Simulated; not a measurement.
# CuCl6Zn, PBEsol: a self-consistent calculation at fixed positions

Program: an electronic-structure code (development build), plane waves with its own PAW datasets. The cell is a known structure type with other elements put in, at an estimated volume. It was generated, and needn't be a real material.

## Input

Lengths are in Å, energies in eV and positions fractional. Keys for the starting density, mixing and convergence are left out.

```yaml
crystal:
  lattice:
    - [3.100585, 5.370367, 0.0]
    - [-3.100585, 5.370367, 0.0]
    - [0.0, -3.580241, 5.613986]
  atoms:
    - { symbol: Cu, position: [0.5, 0.5, 0.5] }
    - { symbol: Cl, position: [0.239, 0.619, 0.76] }
    - { symbol: Cl, position: [0.902, 0.239, 0.76] }
    - { symbol: Cl, position: [0.619, 0.902, 0.76] }
    - { symbol: Cl, position: [0.761, 0.381, 0.24] }
    - { symbol: Cl, position: [0.098, 0.761, 0.24] }
    - { symbol: Cl, position: [0.381, 0.098, 0.24] }
    - { symbol: Zn, position: [0.0, 0.0, 0.0] }
kpoints:
  mp_grid: { grid: [4, 4, 3], shift: [0.5, 0.5, 0.0] }
magnetization:
  spin_polarized: false
scf:
  occupations: { method: fermi_dirac }
  lower_state_search: "off"
hamiltonian:
  pseudopotentials: { kind: paw }
  xc: pbesol
basis:
  ecutwfc: 420
```

## Result

- Free energy: -16236.9118 eV per cell, -2029.6140 eV per atom (its zero depends on the PAW datasets)
- Energy extrapolated to zero smearing: -16236.7037 eV per cell
- Valence electrons: 73
- k-points at the start of the run: 24
- Spin: not polarised

Electrons near each atom are the smooth valence density's integral over a sphere (radii in Å: Cu 1.40, Cl 1.28, Zn 1.40). The spheres may overlap, only waves up to 11 Å⁻¹ are summed, and the values aren't ionic charges.

| Atom | Electrons |
|---|---|
| Cu 1 | 18.06 |
| Cl 2 | 6.08 |
| Cl 3 | 6.08 |
| Cl 4 | 6.08 |
| Cl 5 | 6.08 |
| Cl 6 | 6.08 |
| Cl 7 | 6.08 |
| Zn 8 | 11.50 |

Long-wave Fourier components of the smooth valence density, as its integral over the cell times exp(-iG·r), in electrons:

| h k l | d, Å | Re | Im |
|---|---|---|---|
| 0 0 1 | 5.614 | -4.58 | 0.00 |
| 1 1 -1 | 5.117 | -5.01 | 0.00 |
| 0 1 0 | 5.117 | -5.01 | 0.00 |
| 1 0 0 | 5.117 | -5.01 | 0.00 |
| 0 1 -1 | 4.528 | 29.0 | 0.00 |
| 1 1 0 | 4.528 | 29.0 | 0.00 |
| 1 0 -1 | 4.528 | 29.0 | 0.00 |
| 1 1 -2 | 3.313 | 21.6 | 0.00 |
| 0 1 1 | 3.313 | 21.6 | 0.00 |
| 1 0 1 | 3.313 | 21.6 | 0.00 |
| 1 2 -1 | 3.101 | 12.7 | 0.00 |
| 2 1 -1 | 3.101 | 12.7 | 0.00 |
| 1 -1 0 | 3.101 | 12.7 | 0.00 |
| 0 1 -2 | 2.853 | -6.73 | 0.00 |

This state isn't known to be the ground state.
